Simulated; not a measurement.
# Ge2B10Na2H2, r2SCAN: a self-consistent calculation at fixed positions

Program: an electronic-structure code (development build), plane waves with its own PAW datasets. The cell is a known structure type with other elements put in, then strained and with its atoms displaced. It was generated, and needn't be a real material.

## Input

Lengths are in Å, energies in eV and positions fractional. Keys for the starting density, mixing and convergence are left out.

```yaml
crystal:
  lattice:
    - [3.126076, 4.21076, 0.00181]
    - [2.863156, -4.011898, -0.035678]
    - [2.714682, 0.061361, -5.913525]
  atoms:
    - { symbol: Ge, position: [0.313934, 0.709378, 0.761296] }
    - { symbol: Ge, position: [0.674255, 0.341103, 0.257598] }
    - { symbol: B, position: [0.618559, 0.748404, 0.595487] }
    - { symbol: B, position: [0.281329, 0.382874, 0.909625] }
    - { symbol: B, position: [0.365961, 0.233473, 0.430969] }
    - { symbol: B, position: [0.744474, 0.580631, 0.078821] }
    - { symbol: Na, position: [0.330513, 0.647046, 0.274181] }
    - { symbol: Na, position: [0.659949, 0.325761, 0.746775] }
    - { symbol: H, position: [0.007107, 0.003361, 0.981277] }
    - { symbol: H, position: [0.018046, 0.005077, 0.503421] }
    - { symbol: B, position: [0.31801, 0.954559, 0.886374] }
    - { symbol: B, position: [0.057389, 0.680035, 0.628696] }
    - { symbol: B, position: [0.686714, 0.078684, 0.109426] }
    - { symbol: B, position: [0.907227, 0.312673, 0.377808] }
    - { symbol: B, position: [0.090874, 0.919321, 0.235418] }
    - { symbol: B, position: [0.94766, 0.090712, 0.731993] }
kpoints:
  mp_grid: { grid: [4, 4, 3], shift: [0.0, 0.5, 0.0] }
magnetization:
  spin_polarized: false
scf:
  occupations: { method: fermi_dirac }
  lower_state_search: "off"
hamiltonian:
  pseudopotentials: { kind: paw }
  xc: r2scan
basis:
  ecutwfc: 500
```

## Result

- Free energy: -13123.1761 eV per cell, -820.1985 eV per atom (its zero depends on the PAW datasets)
- Energy extrapolated to zero smearing: -13123.0860 eV per cell
- Valence electrons: 78
- k-points at the start of the run: 24
- Spin: not polarised

Electrons near each atom are the smooth valence density's integral over a sphere (radii in Å: Ge 1.40, B 1.15, Na 1.40, H 0.66). The spheres may overlap, only waves up to 11 Å⁻¹ are summed, and the values aren't ionic charges.

| Atom | Electrons |
|---|---|
| Ge 1 | 15.50 |
| Ge 2 | 15.92 |
| B 3 | 3.09 |
| B 4 | 3.18 |
| B 5 | 3.32 |
| B 6 | 5.04 |
| Na 7 | 9.19 |
| Na 8 | 9.45 |
| H 9 | 0.59 |
| H 10 | 0.61 |
| B 11 | 3.23 |
| B 12 | 2.83 |
| B 13 | 2.72 |
| B 14 | 3.04 |
| B 15 | 2.28 |
| B 16 | 2.35 |

Long-wave Fourier components of the smooth valence density, as its integral over the cell times exp(-iG·r), in electrons:

| h k l | d, Å | Re | Im |
|---|---|---|---|
| 0 0 1 | 5.898 | -0.87 | 0.80 |
| 1 0 0 | 4.661 | -14.1 | -0.81 |
| 1 0 1 | 4.528 | 9.37 | -0.06 |
| 0 1 0 | 4.398 | -13.4 | -0.15 |
| 0 1 1 | 4.318 | -8.52 | 4.80 |
| 1 -1 0 | 4.105 | -18.4 | -3.82 |
| 1 -1 -1 | 3.385 | 5.10 | 2.27 |
| 1 -1 1 | 3.354 | -4.96 | -3.35 |
| 1 0 -1 | 3.150 | -9.26 | -0.63 |
| 0 1 -1 | 3.053 | 9.52 | -3.51 |
| 1 0 2 | 3.029 | 20.3 | -1.92 |
| 1 1 1 | 2.987 | 0.10 | -0.59 |
| 0 1 2 | 2.974 | 15.7 | -2.66 |
| 0 0 2 | 2.949 | -30.4 | 3.53 |

This state isn't known to be the ground state.
